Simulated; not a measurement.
# Br4Rb2IPd, PBE: a self-consistent calculation at fixed positions

Program: an electronic-structure code (development build), plane waves with its own PAW datasets. The cell is a crystal's, with a point defect. It was generated, and needn't be a real material.

## Input

Lengths are in Å, energies in eV and positions fractional. Keys for the starting density, mixing and convergence are left out.

```yaml
crystal:
  lattice:
    - [-4.184944, 4.149391, 4.503405]
    - [4.156194, -4.17576, 4.501186]
    - [4.216557, 4.207373, -4.527983]
  atoms:
    - { symbol: Br, position: [0.203198, 0.214493, 0.405957] }
    - { symbol: Br, position: [0.185689, 0.772134, 0.983482] }
    - { symbol: Br, position: [0.787375, 0.787495, 0.565071] }
    - { symbol: Br, position: [0.825081, 0.254894, 0.069151] }
    - { symbol: Rb, position: [0.26088, 0.768373, 0.519063] }
    - { symbol: Rb, position: [0.709801, 0.274794, 0.49738] }
    - { symbol: I, position: [0.683404, 0.650022, 0.998408] }
    - { symbol: Pd, position: [0.958309, 0.992864, 0.968012] }
kpoints:
  mp_grid: { grid: [3, 3, 3], shift: [0.5, 0.5, 0.5] }
magnetization:
  spin_polarized: false
scf:
  occupations: { method: fermi_dirac }
  lower_state_search: "off"
hamiltonian:
  pseudopotentials: { kind: paw }
  xc: pbe
basis:
  ecutwfc: 420
```

## Result

- Free energy: -32160.5559 eV per cell, -4020.0695 eV per atom (its zero depends on the PAW datasets)
- Energy extrapolated to zero smearing: -32160.4877 eV per cell
- Valence electrons: 81
- k-points at the start of the run: 14
- Spin: not polarised

Electrons near each atom are the smooth valence density's integral over a sphere (radii in Å: Br 1.40, Rb 1.40, I 1.40, Pd 1.40). The spheres may overlap, only waves up to 11 Å⁻¹ are summed, and the values aren't ionic charges.

| Atom | Electrons |
|---|---|
| Br 1 | 6.03 |
| Br 2 | 6.02 |
| Br 3 | 6.11 |
| Br 4 | 6.10 |
| Rb 5 | 7.43 |
| Rb 6 | 7.44 |
| I 7 | 14.99 |
| Pd 8 | 17.20 |

Long-wave Fourier components of the smooth valence density, as its integral over the cell times exp(-iG·r), in electrons:

| h k l | d, Å | Re | Im |
|---|---|---|---|
| 1 0 -1 | 6.151 | 16.0 | 14.8 |
| 0 1 -1 | 6.143 | 15.1 | 9.57 |
| 0 1 0 | 6.112 | 10.2 | 12.7 |
| 1 0 0 | 6.107 | 15.0 | 17.3 |
| 0 0 1 | 5.937 | 17.1 | 1.35 |
| 1 -1 0 | 5.892 | 17.7 | -2.84 |
| 1 1 -1 | 4.502 | 14.5 | -10.2 |
| 1 -1 -1 | 4.186 | 20.8 | -0.82 |
| 1 -1 1 | 4.178 | 22.1 | 4.93 |
| 1 1 -2 | 3.602 | 17.9 | -8.01 |
| 2 0 -1 | 3.578 | 15.3 | -2.91 |
| 0 2 -1 | 3.577 | 19.5 | -15.4 |
| 1 1 0 | 3.572 | 16.8 | -7.45 |
| 1 0 -2 | 3.475 | 2.53 | 9.16 |

This state isn't known to be the ground state.
